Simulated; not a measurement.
# As, PBE: a self-consistent calculation at fixed positions

Program: an electronic-structure code (development build), plane waves with its own PAW datasets. The system is an isolated atom, molecule or cluster in a periodic box.

## Input

Lengths are in Å, energies in eV and positions fractional. Keys for the starting density, mixing and convergence are left out.

```yaml
crystal:
  lattice:
    - [8.221377, 0.0, 0.0]
    - [0.0, 8.221377, 0.0]
    - [0.0, 0.0, 8.221377]
  atoms:
    - { symbol: As, position: [0.5, 0.5, 0.5], spin: 3.0 }
kpoints:
  mp_grid: { grid: [1, 1, 1], shift: [0.0, 0.0, 0.0] }
magnetization:
  spin_polarized: true
scf:
  occupations: { method: gaussian, width: 0.0178 }
hamiltonian:
  pseudopotentials: { kind: paw }
  xc: pbe
basis:
  ecutwfc: 420
```

## Result

- Free energy: -4853.1570 eV per cell, -4853.1570 eV per atom (its zero depends on the PAW datasets)
- Energy extrapolated to zero smearing: -4853.1570 eV per cell
- Valence electrons: 15
- k-points at the start of the run: 1
- Spin: collinear
- Total spin moment of the cell: about 3.0 μB

Electrons near each atom are the smooth valence density's integral over a sphere (radii in Å: As 1.40). The spheres may overlap, only waves up to 11 Å⁻¹ are summed, and the values aren't ionic charges. The spin moments are the program's own, from other spheres that don't overlap.

| Atom | Electrons | Spin moment, μB |
|---|---|---|
| As 1 | 13.47 | 3.00 |

Long-wave Fourier components of the smooth valence density, as its integral over the cell times exp(-iG·r), in electrons:

| h k l | d, Å | Re | Im |
|---|---|---|---|
| 0 0 1 | 8.221 | -14.0 | 0.00 |
| 0 1 0 | 8.221 | -14.0 | 0.00 |
| 1 0 0 | 8.221 | -14.0 | 0.00 |
| 0 1 1 | 5.813 | 13.2 | 0.00 |
| 0 1 -1 | 5.813 | 13.2 | 0.00 |
| 1 0 1 | 5.813 | 13.2 | 0.00 |
| 1 0 -1 | 5.813 | 13.2 | 0.00 |
| 1 1 0 | 5.813 | 13.2 | 0.00 |
| 1 -1 0 | 5.813 | 13.2 | 0.00 |
| 1 1 1 | 4.747 | -12.4 | 0.00 |
| 1 1 -1 | 4.747 | -12.4 | 0.00 |
| 1 -1 1 | 4.747 | -12.4 | 0.00 |
| 1 -1 -1 | 4.747 | -12.4 | 0.00 |
| 0 0 2 | 4.111 | 11.8 | 0.00 |

This state isn't known to be the ground state.
